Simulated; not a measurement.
# Na4HgP2, PBEsol: a self-consistent calculation at fixed positions

Program: an electronic-structure code (development build), plane waves with its own PAW datasets. The cell matches entry 7222946 of the Crystallography Open Database, at 0.985 times its volume per atom.

## Input

Lengths are in Å, energies in eV and positions fractional. Keys for the starting density, mixing and convergence are left out.

```yaml
crystal:
  lattice:
    - [4.982093, 0.0, 0.0]
    - [-2.491047, 4.314624, 0.0]
    - [0.0, -2.876413, 8.43845]
  atoms:
    - { symbol: Na, position: [0.2075, 0.415, 0.6225] }
    - { symbol: Na, position: [0.7925, 0.585, 0.3775] }
    - { symbol: Hg, position: [0.0, 0.0, 0.0] }
    - { symbol: P, position: [0.0933, 0.1866, 0.2799] }
    - { symbol: P, position: [0.9067, 0.8134, 0.7201] }
    - { symbol: Na, position: [0.4019, 0.8038, 0.2057] }
    - { symbol: Na, position: [0.5981, 0.1962, 0.7943] }
kpoints:
  mp_grid: { grid: [4, 5, 2], shift: [0.5, 0.5, 0.5] }
magnetization:
  spin_polarized: false
scf:
  occupations: { method: fermi_dirac }
  lower_state_search: "off"
hamiltonian:
  pseudopotentials: { kind: paw }
  xc: pbesol
basis:
  ecutwfc: 420
```

## Result

- Free energy: -21054.0002 eV per cell, -3007.7143 eV per atom (its zero depends on the PAW datasets)
- Energy extrapolated to zero smearing: -21053.9996 eV per cell
- Valence electrons: 66
- k-points at the start of the run: 20
- Spin: not polarised

Electrons near each atom are the smooth valence density's integral over a sphere (radii in Å: Na 1.40, Hg 1.40, P 1.39). The spheres may overlap, only waves up to 11 Å⁻¹ are summed, and the values aren't ionic charges.

| Atom | Electrons |
|---|---|
| Na 1 | 8.28 |
| Na 2 | 8.28 |
| Hg 3 | 18.77 |
| P 4 | 4.47 |
| P 5 | 4.47 |
| Na 6 | 8.28 |
| Na 7 | 8.28 |

Long-wave Fourier components of the smooth valence density, as its integral over the cell times exp(-iG·r), in electrons:

| h k l | d, Å | Re | Im |
|---|---|---|---|
| 0 0 1 | 8.438 | 9.42 | 0.00 |
| 0 1 -1 | 4.253 | 12.6 | 0.00 |
| 1 0 0 | 4.253 | 12.6 | 0.00 |
| 1 -1 0 | 4.253 | 12.6 | 0.00 |
| 0 0 2 | 4.219 | -2.84 | 0.00 |
| 0 1 0 | 4.084 | 9.79 | 0.00 |
| 1 0 -1 | 4.084 | 9.79 | 0.00 |
| 1 -1 1 | 4.084 | 9.79 | 0.00 |
| 0 1 -2 | 3.565 | 6.41 | 0.00 |
| 1 0 1 | 3.565 | 6.41 | 0.00 |
| 1 -1 -1 | 3.565 | 6.41 | 0.00 |
| 0 1 1 | 3.284 | 36.3 | 0.00 |
| 1 0 -2 | 3.284 | 36.3 | 0.00 |
| 1 -1 2 | 3.284 | 36.3 | 0.00 |

This state isn't known to be the ground state.
